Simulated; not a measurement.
# Pb2Ge2S8Li4C8As6, r2SCAN: a self-consistent calculation at fixed positions

Program: an electronic-structure code (development build), plane waves with its own PAW datasets. The cell is a stack of two films. It was generated, and needn't be a real material.

## Input

Lengths are in Å, energies in eV and positions fractional. Keys for the starting density, mixing and convergence are left out.

```yaml
crystal:
  lattice:
    - [8.868728, 0.149333, 0.074499]
    - [0.540975, -5.971398, 0.091392]
    - [0.079747, -0.134464, 9.576307]
  atoms:
    - { symbol: Pb, position: [0.468217, 0.539121, 0.218091] }
    - { symbol: Pb, position: [0.926688, 0.142346, 0.54407] }
    - { symbol: Ge, position: [0.917719, 0.550678, 0.234107] }
    - { symbol: Ge, position: [0.435582, 0.161968, 0.515846] }
    - { symbol: S, position: [0.940474, 0.156604, 0.19497] }
    - { symbol: S, position: [0.432899, 0.775074, 0.494515] }
    - { symbol: S, position: [0.105618, 0.662647, 0.123963] }
    - { symbol: S, position: [0.615607, 0.27577, 0.422743] }
    - { symbol: S, position: [0.432791, 0.020105, 0.141965] }
    - { symbol: S, position: [0.932073, 0.659507, 0.44163] }
    - { symbol: S, position: [0.731167, 0.697285, 0.110116] }
    - { symbol: S, position: [0.230613, 0.288848, 0.411533] }
    - { symbol: Li, position: [0.191901, 0.017106, 0.236713] }
    - { symbol: Li, position: [0.697123, 0.63387, 0.503151] }
    - { symbol: Li, position: [0.675377, 0.076437, 0.219482] }
    - { symbol: Li, position: [0.194276, 0.636075, 0.49216] }
    - { symbol: C, position: [0.975065, 0.577973, 0.709817] }
    - { symbol: As, position: [0.125796, 0.884438, 0.777121] }
    - { symbol: C, position: [0.150168, 0.1728, 0.636894] }
    - { symbol: As, position: [0.459361, 0.92079, 0.937712] }
    - { symbol: C, position: [0.942522, 0.254782, 0.816944] }
    - { symbol: C, position: [0.737662, 0.430176, 0.66817] }
    - { symbol: As, position: [0.427483, 0.590122, 0.724148] }
    - { symbol: C, position: [0.897822, 0.904321, 0.946679] }
    - { symbol: As, position: [0.725634, 0.130202, 0.78597] }
    - { symbol: As, position: [0.798512, 0.619965, 0.870294] }
    - { symbol: As, position: [0.174704, 0.403504, 0.865933] }
    - { symbol: C, position: [0.443652, 0.248468, 0.82869] }
    - { symbol: C, position: [0.276894, 0.65045, 0.92754] }
    - { symbol: C, position: [0.622185, 0.84687, 0.767751] }
kpoints:
  mp_grid: { grid: [2, 3, 2], shift: [0.5, 0.5, 0.0] }
magnetization:
  spin_polarized: false
scf:
  occupations: { method: cold, width: 0.0601 }
  lower_state_search: "off"
hamiltonian:
  pseudopotentials: { kind: paw }
  xc: r2scan
basis:
  ecutwfc: 500
```

## Result

- Free energy: -71684.6368 eV per cell, -2389.4879 eV per atom (its zero depends on the PAW datasets)
- Energy extrapolated to zero smearing: -71684.6376 eV per cell
- Valence electrons: 238
- k-points at the start of the run: 6
- Spin: not polarised

Electrons near each atom are the smooth valence density's integral over a sphere (radii in Å: Pb 1.40, Ge 1.40, S 1.32, Li 1.40, C 1.06, As 1.40). The spheres may overlap, only waves up to 11 Å⁻¹ are summed, and the values aren't ionic charges.

| Atom | Electrons |
|---|---|
| Pb 1 | 11.89 |
| Pb 2 | 12.04 |
| Ge 3 | 13.60 |
| Ge 4 | 13.47 |
| S 5 | 5.25 |
| S 6 | 5.41 |
| S 7 | 5.42 |
| S 8 | 5.70 |
| S 9 | 5.57 |
| S 10 | 5.50 |
| S 11 | 5.51 |
| S 12 | 5.45 |
| Li 13 | 2.92 |
| Li 14 | 3.30 |
| Li 15 | 2.95 |
| Li 16 | 2.99 |
| C 17 | 3.28 |
| As 18 | 13.87 |
| C 19 | 3.39 |
| As 20 | 14.30 |
| C 21 | 3.30 |
| C 22 | 3.38 |
| As 23 | 13.92 |
| C 24 | 3.20 |
| As 25 | 14.30 |
| As 26 | 14.21 |
| As 27 | 14.07 |
| C 28 | 3.28 |
| C 29 | 3.54 |
| C 30 | 3.52 |

Long-wave Fourier components of the smooth valence density, as its integral over the cell times exp(-iG·r), in electrons:

| h k l | d, Å | Re | Im |
|---|---|---|---|
| 0 0 1 | 9.572 | 7.89 | 40.5 |
| 1 0 0 | 8.845 | -4.09 | 1.92 |
| 1 0 1 | 6.543 | 5.09 | 1.43 |
| 1 0 -1 | 6.450 | -1.84 | 1.76 |
| 0 1 0 | 5.978 | -11.2 | 4.54 |
| 0 1 1 | 5.137 | -2.67 | 40.9 |
| 1 1 0 | 5.130 | -8.55 | -2.39 |
| 0 1 -1 | 5.006 | -4.62 | 15.3 |
| 1 -1 0 | 4.793 | -9.82 | 0.97 |
| 0 0 2 | 4.786 | -27.6 | 21.5 |
| 1 1 1 | 4.585 | -19.2 | 11.9 |
| 1 1 -1 | 4.460 | -13.9 | -16.2 |
| 2 0 0 | 4.423 | 18.2 | 25.2 |
| 1 -1 -1 | 4.312 | 6.06 | 8.72 |

This state isn't known to be the ground state.
